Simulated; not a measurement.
# NbRh3, a composed functional: a self-consistent calculation at fixed positions

Program: an electronic-structure code (development build), plane waves with its own PAW datasets. The cell is a known structure type with other elements put in, at an estimated volume. It was generated, and needn't be a real material.

## Input

Lengths are in Å, energies in eV and positions fractional. Keys for the starting density, mixing and convergence are left out.

```yaml
crystal:
  lattice:
    - [3.894186, 0.0, 0.0]
    - [0.0, 3.894186, 0.0]
    - [0.0, 0.0, 3.894186]
  atoms:
    - { symbol: Nb, position: [0.0, 0.0, 0.0] }
    - { symbol: Rh, position: [0.0, 0.5, 0.5] }
    - { symbol: Rh, position: [0.5, 0.0, 0.5] }
    - { symbol: Rh, position: [0.5, 0.5, 0.0] }
kpoints:
  mp_grid: { grid: [3, 3, 3], shift: [0, 0, 0] }
magnetization:
  spin_polarized: false
scf:
  occupations: { method: gaussian, width: 0.0564 }
hamiltonian:
  pseudopotentials: { kind: paw }
  xc:
    exchange: hjs_pbesol
    correlation: pbesol
    exx: { coeff: 0.239, omega: 0.283 }
basis:
  ecutwfc: 420
```

## Result

The hybrid ran on the mesh above. Its free energy and density were then corrected to a 5×5×5 mesh, by adding the change that a PBEsol run showed between the two meshes.

- Free energy: -23586.6144 eV per cell, -5896.6536 eV per atom (its zero depends on the PAW datasets)
- Valence electrons: 64
- k-points at the start of the run: 4
- Spin: not polarised

Electrons near each atom are the smooth valence density's integral over a sphere (radii in Å: Nb 1.40, Rh 1.40). The spheres may overlap, only waves up to 11 Å⁻¹ are summed, and the values aren't ionic charges.

| Atom | Electrons |
|---|---|
| Nb 1 | 11.30 |
| Rh 2 | 16.46 |
| Rh 3 | 16.46 |
| Rh 4 | 16.46 |

Long-wave Fourier components of the smooth valence density, as its integral over the cell times exp(-iG·r), in electrons:

| h k l | d, Å | Re | Im |
|---|---|---|---|
| 0 0 1 | 3.894 | -4.28 | 0.00 |
| 0 1 0 | 3.894 | -4.28 | 0.00 |
| 1 0 0 | 3.894 | -4.28 | 0.00 |
| 0 1 1 | 2.754 | -3.86 | 0.00 |
| 0 1 -1 | 2.754 | -3.86 | 0.00 |
| 1 0 1 | 2.754 | -3.86 | 0.00 |
| 1 0 -1 | 2.754 | -3.86 | 0.00 |
| 1 1 0 | 2.754 | -3.86 | 0.00 |
| 1 -1 0 | 2.754 | -3.86 | 0.00 |
| 1 1 1 | 2.248 | 27.9 | 0.00 |
| 1 1 -1 | 2.248 | 27.9 | 0.00 |
| 1 -1 1 | 2.248 | 27.9 | 0.00 |
| 1 -1 -1 | 2.248 | 27.9 | 0.00 |
| 0 0 2 | 1.947 | 22.5 | 0.00 |

This state isn't known to be the ground state.
